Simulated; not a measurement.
# Ag2AsKO4, r2SCAN: a self-consistent calculation at fixed positions

Program: an electronic-structure code (development build), plane waves with its own PAW datasets. The cell is a slab in vacuum. It was generated, and needn't be a real material.

## Input

Lengths are in Å, energies in eV and positions fractional. Keys for the starting density, mixing and convergence are left out.

```yaml
crystal:
  lattice:
    - [5.490494, 0.0, 0.0]
    - [-2.629182, 4.885774, 0.0]
    - [0.0, 0.0, 14.888895]
  atoms:
    - { symbol: Ag, position: [0.149764, 0.911232, 0.265067] }
    - { symbol: Ag, position: [0.437486, 0.60693, 0.11505] }
    - { symbol: As, position: [0.071399, 0.945295, 0.039076] }
    - { symbol: K, position: [0.797225, 0.256454, 0.19691] }
    - { symbol: O, position: [0.701014, 0.714717, 0.250854] }
    - { symbol: O, position: [0.248279, 0.148688, 0.131496] }
    - { symbol: O, position: [0.036981, 0.624514, 0.051603] }
    - { symbol: O, position: [0.753232, 0.926996, 0.030784] }
kpoints:
  mp_grid: { grid: [4, 4, 1], shift: [0.5, 0.5, 0.0] }
magnetization:
  spin_polarized: false
scf:
  occupations: { method: fermi_dirac }
  lower_state_search: "off"
hamiltonian:
  pseudopotentials: { kind: paw }
  xc: r2scan
basis:
  ecutwfc: 500
```

## Result

- Free energy: -23882.4597 eV per cell, -2985.3075 eV per atom (its zero depends on the PAW datasets)
- Energy extrapolated to zero smearing: -23882.4148 eV per cell
- Valence electrons: 86
- k-points at the start of the run: 8
- Spin: not polarised

Electrons near each atom are the smooth valence density's integral over a sphere (radii in Å: Ag 1.40, As 1.40, K 1.40, O 0.95). The spheres may overlap, only waves up to 11 Å⁻¹ are summed, and the values aren't ionic charges.

| Atom | Electrons |
|---|---|
| Ag 1 | 17.87 |
| Ag 2 | 17.88 |
| As 3 | 15.64 |
| K 4 | 7.83 |
| O 5 | 5.42 |
| O 6 | 5.70 |
| O 7 | 5.66 |
| O 8 | 5.68 |

Long-wave Fourier components of the smooth valence density, as its integral over the cell times exp(-iG·r), in electrons:

| h k l | d, Å | Re | Im |
|---|---|---|---|
| 0 0 1 | 14.889 | 44.8 | -55.9 |
| 0 0 2 | 7.444 | -5.51 | -36.9 |
| 0 0 3 | 4.963 | 2.23 | -7.69 |
| 0 1 0 | 4.886 | 15.3 | 23.1 |
| 1 0 0 | 4.835 | 11.5 | -13.5 |
| 1 -1 0 | 4.738 | 18.6 | -9.57 |
| 0 1 1 | 4.642 | 17.1 | 2.74 |
| 0 1 -1 | 4.642 | -9.52 | 19.7 |
| 1 0 1 | 4.598 | -5.23 | -9.98 |
| 1 0 -1 | 4.598 | 14.5 | -1.65 |
| 1 -1 1 | 4.515 | 3.70 | -5.97 |
| 1 -1 -1 | 4.515 | 21.2 | 13.6 |
| 0 1 2 | 4.085 | 2.57 | 8.31 |
| 0 1 -2 | 4.085 | -6.37 | -4.49 |

This state isn't known to be the ground state.
